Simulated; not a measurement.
# La4Te4Ru4S4, r2SCAN: a self-consistent calculation at fixed positions

Program: an electronic-structure code (development build), plane waves with its own PAW datasets. The cell is a known structure type with other elements put in, at an estimated volume. It was generated, and needn't be a real material.

## Input

Lengths are in Å, energies in eV and positions fractional. Keys for the starting density, mixing and convergence are left out.

```yaml
crystal:
  lattice:
    - [6.531259, 0.0, 0.0]
    - [0.0, 7.811971, 0.0]
    - [-0.660205, 0.0, 7.478516]
  atoms:
    - { symbol: La, position: [0.35383, 0.03108, 0.22166] }
    - { symbol: La, position: [0.64617, 0.53108, 0.27834] }
    - { symbol: La, position: [0.64617, 0.96892, 0.77834] }
    - { symbol: La, position: [0.35383, 0.46892, 0.72166] }
    - { symbol: Te, position: [0.12498, 0.39784, 0.27801] }
    - { symbol: Te, position: [0.87502, 0.89784, 0.22199] }
    - { symbol: Te, position: [0.87502, 0.60216, 0.72199] }
    - { symbol: Te, position: [0.12498, 0.10216, 0.77801] }
    - { symbol: Ru, position: [0.06688, 0.66396, 0.04289] }
    - { symbol: Ru, position: [0.93312, 0.16396, 0.45711] }
    - { symbol: Ru, position: [0.93312, 0.33604, 0.95711] }
    - { symbol: Ru, position: [0.06688, 0.83604, 0.54289] }
    - { symbol: S, position: [0.59187, 0.27128, 0.00154] }
    - { symbol: S, position: [0.40813, 0.77128, 0.49846] }
    - { symbol: S, position: [0.40813, 0.72872, 0.99846] }
    - { symbol: S, position: [0.59187, 0.22872, 0.50154] }
kpoints:
  mp_grid: { grid: [3, 3, 3], shift: [0.0, 0.0, 0.0] }
magnetization:
  spin_polarized: false
scf:
  occupations: { method: fermi_dirac, width: 0.0295 }
  lower_state_search: "off"
hamiltonian:
  pseudopotentials: { kind: paw }
  xc: r2scan
basis:
  ecutwfc: 500
```

## Result

- Free energy: -80242.1606 eV per cell, -5015.1350 eV per atom (its zero depends on the PAW datasets)
- Energy extrapolated to zero smearing: -80242.1445 eV per cell
- Valence electrons: 196
- k-points at the start of the run: 10
- Spin: not polarised

Electrons near each atom are the smooth valence density's integral over a sphere (radii in Å: La 1.40, Te 1.40, Ru 1.40, S 1.32). The spheres may overlap, only waves up to 11 Å⁻¹ are summed, and the values aren't ionic charges.

| Atom | Electrons |
|---|---|
| La 1 | 8.16 |
| La 2 | 8.16 |
| La 3 | 8.16 |
| La 4 | 8.16 |
| Te 5 | 14.25 |
| Te 6 | 14.25 |
| Te 7 | 14.25 |
| Te 8 | 14.25 |
| Ru 9 | 15.15 |
| Ru 10 | 15.15 |
| Ru 11 | 15.15 |
| Ru 12 | 15.15 |
| S 13 | 5.50 |
| S 14 | 5.50 |
| S 15 | 5.50 |
| S 16 | 5.50 |

Long-wave Fourier components of the smooth valence density, as its integral over the cell times exp(-iG·r), in electrons:

| h k l | d, Å | Re | Im |
|---|---|---|---|
| 1 0 0 | 6.506 | 54.1 | 0.00 |
| 0 1 1 | 5.402 | -16.8 | 0.00 |
| 0 1 -1 | 5.402 | -16.8 | 0.00 |
| 1 1 0 | 4.999 | 1.98 | 0.00 |
| 1 -1 0 | 4.999 | -1.98 | 0.00 |
| 1 1 -1 | 4.292 | -28.6 | 0.00 |
| 1 -1 -1 | 4.292 | -28.6 | 0.00 |
| 1 1 1 | 4.032 | -7.57 | 0.00 |
| 1 -1 1 | 4.032 | -7.57 | 0.00 |
| 0 2 0 | 3.906 | -2.66 | 0.00 |
| 0 0 2 | 3.739 | -8.41 | 0.00 |
| 0 2 1 | 3.462 | 22.2 | 0.00 |
| 0 2 -1 | 3.462 | -22.2 | 0.00 |
| 0 1 2 | 3.373 | 25.8 | 0.00 |

This state isn't known to be the ground state.
